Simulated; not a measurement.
# Al2Rb2O4, a composed functional: a self-consistent calculation at fixed positions

Program: an electronic-structure code (development build), plane waves with its own PAW datasets. The cell is a known structure type with other elements put in, at an estimated volume, with no exact symmetry. It was generated, and needn't be a real material.

## Input

Lengths are in Å, energies in eV and positions fractional. Keys for the starting density, mixing and convergence are left out.

```yaml
crystal:
  lattice:
    - [0.03743042, 4.04792778, 4.05498238]
    - [4.1935183, -0.00602356, 4.09843636]
    - [4.20792667, 4.10579013, -0.02043193]
  atoms:
    - { symbol: Al, position: [0.125892, 0.125878, 0.118644] }
    - { symbol: Al, position: [0.866387, 0.88348, 0.865671] }
    - { symbol: Rb, position: [0.376656, 0.378475, 0.359584] }
    - { symbol: Rb, position: [0.626083, 0.607538, 0.636178] }
    - { symbol: O, position: [0.001216, 0.992678, 0.014135] }
    - { symbol: O, position: [0.503289, 0.996566, 0.013195] }
    - { symbol: O, position: [0.01137, 0.991586, 0.484429] }
    - { symbol: O, position: [0.00433, 0.507496, 0.981421] }
kpoints:
  mp_grid: { grid: [4, 4, 4], shift: [0.0, 0.0, 0.5] }
magnetization:
  spin_polarized: false
scf:
  occupations: { method: fermi_dirac }
  lower_state_search: "off"
hamiltonian:
  pseudopotentials: { kind: paw }
  xc: { exchange: rpw86, correlation: lda }
basis:
  ecutwfc: 420
```

## Result

- Free energy: -10151.4167 eV per cell, -1268.9271 eV per atom (its zero depends on the PAW datasets)
- Energy extrapolated to zero smearing: -10151.4167 eV per cell
- Valence electrons: 48
- k-points at the start of the run: 32
- Spin: not polarised

Electrons near each atom are the smooth valence density's integral over a sphere (radii in Å: Al 1.40, Rb 1.40, O 0.95). The spheres may overlap, only waves up to 11 Å⁻¹ are summed, and the values aren't ionic charges.

| Atom | Electrons |
|---|---|
| Al 1 | 4.32 |
| Al 2 | 3.95 |
| Rb 3 | 7.45 |
| Rb 4 | 7.45 |
| O 5 | 5.81 |
| O 6 | 5.85 |
| O 7 | 5.81 |
| O 8 | 5.80 |

Long-wave Fourier components of the smooth valence density, as the integral over the cell of the density times exp(-iG·r), in electrons:

| h k l | d, Å | Re | Im |
|---|---|---|---|
| 0 0 1 | 4.788 | 5.02 | -0.89 |
| 0 1 0 | 4.766 | 3.78 | 0.48 |
| 1 1 1 | 4.755 | -4.16 | -0.16 |
| 1 0 0 | 4.699 | 4.23 | -0.37 |
| 0 1 1 | 4.182 | -0.11 | -1.80 |
| 1 1 0 | 4.087 | 0.76 | 0.53 |
| 1 0 1 | 4.079 | -1.01 | 0.37 |
| 1 1 2 | 2.939 | -8.73 | -0.39 |
| 1 2 1 | 2.931 | -8.67 | -1.14 |
| 1 0 -1 | 2.914 | 8.62 | 0.02 |
| 0 1 -1 | 2.910 | 8.57 | 2.23 |
| 1 -1 0 | 2.902 | 8.53 | -1.07 |
| 2 1 1 | 2.865 | -8.44 | -1.23 |
| 1 2 2 | 2.520 | 12.1 | 1.98 |

This state isn't known to be the ground state.
